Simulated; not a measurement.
# Mo2As4Na4Ag2Sb2, PBE: a self-consistent calculation at fixed positions

Program: an electronic-structure code (development build), plane waves with its own PAW datasets. The cell is a stack of two films. It was generated, and needn't be a real material.

## Input

Lengths are in Å, energies in eV and positions fractional. Keys for the starting density, mixing and convergence are left out.

```yaml
crystal:
  lattice:
    - [5.39289, -0.010125, -0.009764]
    - [-0.084232, 6.631813, -0.020393]
    - [-0.017787, -0.030325, 9.896501]
  atoms:
    - { symbol: Mo, position: [0.129026, 0.152949, 0.207003] }
    - { symbol: Mo, position: [0.947799, 0.513897, 0.180711] }
    - { symbol: As, position: [0.214966, 0.829952, 0.094465] }
    - { symbol: As, position: [0.625803, 0.757503, 0.013097] }
    - { symbol: As, position: [0.693983, 0.199474, 0.111483] }
    - { symbol: As, position: [0.410995, 0.477345, 0.2649] }
    - { symbol: Na, position: [0.445253, 0.987715, 0.675408] }
    - { symbol: Na, position: [0.910212, 0.645271, 0.723566] }
    - { symbol: Na, position: [0.897019, 0.25377, 0.500542] }
    - { symbol: Na, position: [0.410735, 0.398011, 0.924199] }
    - { symbol: Ag, position: [0.683387, 0.732371, 0.37598] }
    - { symbol: Ag, position: [0.210957, 0.719273, 0.390248] }
    - { symbol: Sb, position: [0.425195, 0.501975, 0.571766] }
    - { symbol: Sb, position: [0.945168, 0.121731, 0.848418] }
kpoints:
  mp_grid: { grid: [4, 3, 2], shift: [0.5, 0.0, 0.5] }
magnetization:
  spin_polarized: false
scf:
  occupations: { method: fermi_dirac }
  lower_state_search: "off"
hamiltonian:
  pseudopotentials: { kind: paw }
  xc: pbe
basis:
  ecutwfc: 420
```

## Result

- Free energy: -63428.2740 eV per cell, -4530.5910 eV per atom (its zero depends on the PAW datasets)
- Energy extrapolated to zero smearing: -63428.0983 eV per cell
- Valence electrons: 192
- k-points at the start of the run: 12
- Spin: not polarised

Electrons near each atom are the smooth valence density's integral over a sphere (radii in Å: Mo 1.40, As 1.40, Na 1.40, Ag 1.40, Sb 1.40). The spheres may overlap, only waves up to 11 Å⁻¹ are summed, and the values aren't ionic charges.

| Atom | Electrons |
|---|---|
| Mo 1 | 12.55 |
| Mo 2 | 12.58 |
| As 3 | 14.12 |
| As 4 | 13.90 |
| As 5 | 14.03 |
| As 6 | 14.29 |
| Na 7 | 8.21 |
| Na 8 | 8.23 |
| Na 9 | 8.23 |
| Na 10 | 8.32 |
| Ag 11 | 18.17 |
| Ag 12 | 18.35 |
| Sb 13 | 13.14 |
| Sb 14 | 12.97 |

Long-wave Fourier components of the smooth valence density, as its integral over the cell times exp(-iG·r), in electrons:

| h k l | d, Å | Re | Im |
|---|---|---|---|
| 0 0 1 | 9.896 | 7.10 | -43.9 |
| 0 1 0 | 6.631 | -19.8 | 20.9 |
| 0 1 -1 | 5.525 | 5.34 | -31.3 |
| 0 1 1 | 5.493 | 33.0 | -0.78 |
| 1 0 0 | 5.392 | -6.36 | -2.89 |
| 0 0 2 | 4.948 | -2.40 | -6.66 |
| 1 0 -1 | 4.742 | 15.2 | 9.15 |
| 1 0 1 | 4.728 | -4.59 | 8.18 |
| 1 -1 0 | 4.214 | 8.01 | 17.7 |
| 1 1 0 | 4.154 | 23.2 | -8.90 |
| 0 1 -2 | 3.978 | 21.2 | 15.4 |
| 0 1 2 | 3.954 | -16.1 | 6.99 |
| 1 -1 1 | 3.879 | 0.05 | -1.53 |
| 1 -1 -1 | 3.876 | -1.07 | -9.35 |

This state isn't known to be the ground state.
